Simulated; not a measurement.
# F6NaBiCs2, a composed functional: a self-consistent calculation at fixed positions

Program: an electronic-structure code (development build), plane waves with its own PAW datasets. The cell is a slab in vacuum. It was generated, and needn't be a real material.

## Input

Lengths are in Å, energies in eV and positions fractional. Keys for the starting density, mixing and convergence are left out.

```yaml
crystal:
  lattice:
    - [6.516681, 0.0, 0.0]
    - [3.262456, -5.655787, 0.0]
    - [0.0, 0.0, 13.565028]
  atoms:
    - { symbol: F, position: [0.270274, 0.829258, 0.064512] }
    - { symbol: F, position: [0.802842, 0.273891, 0.042068] }
    - { symbol: F, position: [0.95916, 0.448248, 0.251561] }
    - { symbol: F, position: [0.414983, 0.967841, 0.268713] }
    - { symbol: F, position: [0.438885, 0.483237, 0.261255] }
    - { symbol: F, position: [0.796887, 0.813477, 0.046309] }
    - { symbol: Na, position: [0.647162, 0.601959, 0.146272] }
    - { symbol: Bi, position: [0.288911, 0.275854, 0.350291] }
    - { symbol: Cs, position: [0.335069, 0.269012, 0.059621] }
    - { symbol: Cs, position: [0.971332, 0.926043, 0.248946] }
kpoints:
  mp_grid: { grid: [3, 3, 1], shift: [0.0, 0.5, 0.0] }
magnetization:
  spin_polarized: false
scf:
  occupations: { method: fermi_dirac }
  lower_state_search: "off"
hamiltonian:
  pseudopotentials: { kind: paw }
  xc: { exchange: r2scan, correlation: pbe }
basis:
  ecutwfc: 500
```

## Result

- Free energy: -30129.8139 eV per cell, -3012.9814 eV per atom (its zero depends on the PAW datasets)
- Energy extrapolated to zero smearing: -30129.6576 eV per cell
- Valence electrons: 84
- k-points at the start of the run: 5
- Spin: not polarised

Electrons near each atom are the smooth valence density's integral over a sphere (radii in Å: F 0.96, Na 1.40, Bi 1.40, Cs 1.40). The spheres may overlap, only waves up to 11 Å⁻¹ are summed, and the values aren't ionic charges.

| Atom | Electrons |
|---|---|
| F 1 | 6.62 |
| F 2 | 6.61 |
| F 3 | 6.68 |
| F 4 | 6.71 |
| F 5 | 6.67 |
| F 6 | 6.61 |
| Na 7 | 8.27 |
| Bi 8 | 12.58 |
| Cs 9 | 6.69 |
| Cs 10 | 6.68 |

Long-wave Fourier components of the smooth valence density, as its integral over the cell times exp(-iG·r), in electrons:

| h k l | d, Å | Re | Im |
|---|---|---|---|
| 0 0 1 | 13.565 | 23.8 | -57.3 |
| 0 0 2 | 6.782 | -11.5 | -10.3 |
| 0 1 0 | 5.656 | -5.03 | -6.30 |
| 1 1 0 | 5.648 | -8.94 | -3.51 |
| 1 0 0 | 5.645 | -6.72 | -7.27 |
| 0 1 1 | 5.220 | -3.13 | 15.1 |
| 0 1 -1 | 5.220 | 5.06 | 2.83 |
| 1 1 1 | 5.214 | 4.22 | 1.54 |
| 1 1 -1 | 5.214 | 11.6 | -13.9 |
| 1 0 1 | 5.212 | -7.80 | 18.0 |
| 1 0 -1 | 5.212 | 8.29 | 6.44 |
| 0 0 3 | 4.522 | 20.3 | -2.85 |
| 0 1 2 | 4.344 | 21.4 | 2.63 |
| 0 1 -2 | 4.344 | -7.96 | -1.10 |

This state isn't known to be the ground state.
